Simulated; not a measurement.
# Ti4Pd6, r2SCAN: a self-consistent calculation at fixed positions

Program: an electronic-structure code (development build), plane waves with its own PAW datasets. The cell matches entry 1522188 of the Crystallography Open Database, at 1.028 times its volume per atom.

## Input

Lengths are in Å, energies in eV and positions fractional. Keys for the starting density, mixing and convergence are left out.

```yaml
crystal:
  lattice:
    - [0.0, 4.683397, 0.0]
    - [7.232013, -2.341699, 0.0]
    - [0.0, 0.0, -4.653117]
  atoms:
    - { symbol: Ti, position: [0.3, 0.2, 0.75] }
    - { symbol: Ti, position: [0.7, 0.8, 0.25] }
    - { symbol: Ti, position: [0.9, 0.2, 0.25] }
    - { symbol: Ti, position: [0.1, 0.8, 0.75] }
    - { symbol: Pd, position: [0.72, 0.0, 0.75] }
    - { symbol: Pd, position: [0.28, 0.0, 0.25] }
    - { symbol: Pd, position: [0.92, 0.4, 0.75] }
    - { symbol: Pd, position: [0.08, 0.6, 0.25] }
    - { symbol: Pd, position: [0.48, 0.4, 0.25] }
    - { symbol: Pd, position: [0.52, 0.6, 0.75] }
kpoints:
  mp_grid: { grid: [4, 3, 4], shift: [0.5, 0.5, 0.5] }
magnetization:
  spin_polarized: false
scf:
  occupations: { method: cold, width: 0.0323 }
  lower_state_search: "off"
hamiltonian:
  pseudopotentials: { kind: paw }
  xc: r2scan
basis:
  ecutwfc: 500
```

## Result

- Free energy: -51937.2142 eV per cell, -5193.7214 eV per atom (its zero depends on the PAW datasets)
- Energy extrapolated to zero smearing: -51937.2141 eV per cell
- Valence electrons: 156
- k-points at the start of the run: 12
- Spin: not polarised

Electrons near each atom are the smooth valence density's integral over a sphere (radii in Å: Ti 1.40, Pd 1.40). The spheres may overlap, only waves up to 11 Å⁻¹ are summed, and the values aren't ionic charges.

| Atom | Electrons |
|---|---|
| Ti 1 | 10.83 |
| Ti 2 | 10.83 |
| Ti 3 | 10.83 |
| Ti 4 | 10.83 |
| Pd 5 | 17.49 |
| Pd 6 | 17.49 |
| Pd 7 | 17.42 |
| Pd 8 | 17.42 |
| Pd 9 | 17.42 |
| Pd 10 | 17.42 |

Long-wave Fourier components of the smooth valence density, as its integral over the cell times exp(-iG·r), in electrons:

| h k l | d, Å | Re | Im |
|---|---|---|---|
| 0 1 0 | 7.232 | -7.20 | 0.00 |
| 1 0 0 | 4.456 | 0.40 | 0.00 |
| 1 -1 0 | 4.456 | 0.40 | 0.00 |
| 0 2 0 | 3.616 | 16.1 | 0.00 |
| 1 1 0 | 3.359 | -0.04 | 0.00 |
| 1 -2 0 | 3.359 | -0.04 | 0.00 |
| 1 0 1 | 3.218 | -15.6 | 0.00 |
| 1 0 -1 | 3.218 | 15.6 | 0.00 |
| 1 -1 1 | 3.218 | -15.6 | 0.00 |
| 1 -1 -1 | 3.218 | 15.6 | 0.00 |
| 1 1 1 | 2.724 | 5.31 | 0.00 |
| 1 1 -1 | 2.724 | -5.31 | 0.00 |
| 1 -2 1 | 2.724 | 5.31 | 0.00 |
| 1 -2 -1 | 2.724 | -5.31 | 0.00 |

This state isn't known to be the ground state.
